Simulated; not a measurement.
# Bi4La2Au2, BLYP: a self-consistent calculation at fixed positions

Program: an electronic-structure code (development build), plane waves with its own PAW datasets. The cell matches entry 1561799 of the Crystallography Open Database, at 1.036 times its volume per atom.

## Input

Lengths are in Å, energies in eV and positions fractional. Keys for the starting density, mixing and convergence are left out.

```yaml
crystal:
  lattice:
    - [4.678408, 0.0, 0.0]
    - [0.0, 4.678408, 0.0]
    - [0.0, 0.0, 10.055085]
  atoms:
    - { symbol: Bi, position: [0.25, 0.25, 0.818] }
    - { symbol: Bi, position: [0.75, 0.75, 0.182] }
    - { symbol: La, position: [0.75, 0.75, 0.7622] }
    - { symbol: La, position: [0.25, 0.25, 0.2378] }
    - { symbol: Bi, position: [0.75, 0.25, 0.5] }
    - { symbol: Bi, position: [0.25, 0.75, 0.5] }
    - { symbol: Au, position: [0.75, 0.25, 0.0] }
    - { symbol: Au, position: [0.25, 0.75, 0.0] }
kpoints:
  mp_grid: { grid: [4, 4, 2], shift: [0.0, 0.0, 0.5] }
magnetization:
  spin_polarized: false
scf:
  occupations: { method: cold, width: 0.0457 }
  lower_state_search: "off"
hamiltonian:
  pseudopotentials: { kind: paw }
  xc: blyp
basis:
  ecutwfc: 420
```

## Result

- Free energy: -88595.6586 eV per cell, -11074.4573 eV per atom (its zero depends on the PAW datasets)
- Energy extrapolated to zero smearing: -88595.6589 eV per cell
- Valence electrons: 120
- k-points at the start of the run: 6
- Spin: not polarised

Electrons near each atom are the smooth valence density's integral over a sphere (radii in Å: Bi 1.40, La 1.40, Au 1.40). The spheres may overlap, only waves up to 11 Å⁻¹ are summed, and the values aren't ionic charges.

| Atom | Electrons |
|---|---|
| Bi 1 | 12.97 |
| Bi 2 | 12.97 |
| La 3 | 8.23 |
| La 4 | 8.23 |
| Bi 5 | 12.91 |
| Bi 6 | 12.91 |
| Au 7 | 17.89 |
| Au 8 | 17.89 |

Long-wave Fourier components of the smooth valence density, as its integral over the cell times exp(-iG·r), in electrons:

| h k l | d, Å | Re | Im |
|---|---|---|---|
| 0 0 1 | 10.055 | 21.3 | 0.00 |
| 0 0 2 | 5.027 | 25.3 | 0.00 |
| 0 1 1 | 4.242 | 6.75 | 0.00 |
| 0 1 -1 | 4.242 | -6.75 | 0.00 |
| 1 0 1 | 4.242 | 6.75 | 0.00 |
| 1 0 -1 | 4.242 | -6.75 | 0.00 |
| 0 1 2 | 3.425 | 12.1 | 0.00 |
| 0 1 -2 | 3.425 | -12.1 | 0.00 |
| 1 0 2 | 3.425 | 12.1 | 0.00 |
| 1 0 -2 | 3.425 | -12.1 | 0.00 |
| 0 0 3 | 3.352 | -11.1 | 0.00 |
| 1 1 0 | 3.308 | 16.3 | 0.00 |
| 1 -1 0 | 3.308 | -16.3 | 0.00 |
| 1 1 1 | 3.142 | 0.28 | 0.00 |

This state isn't known to be the ground state.
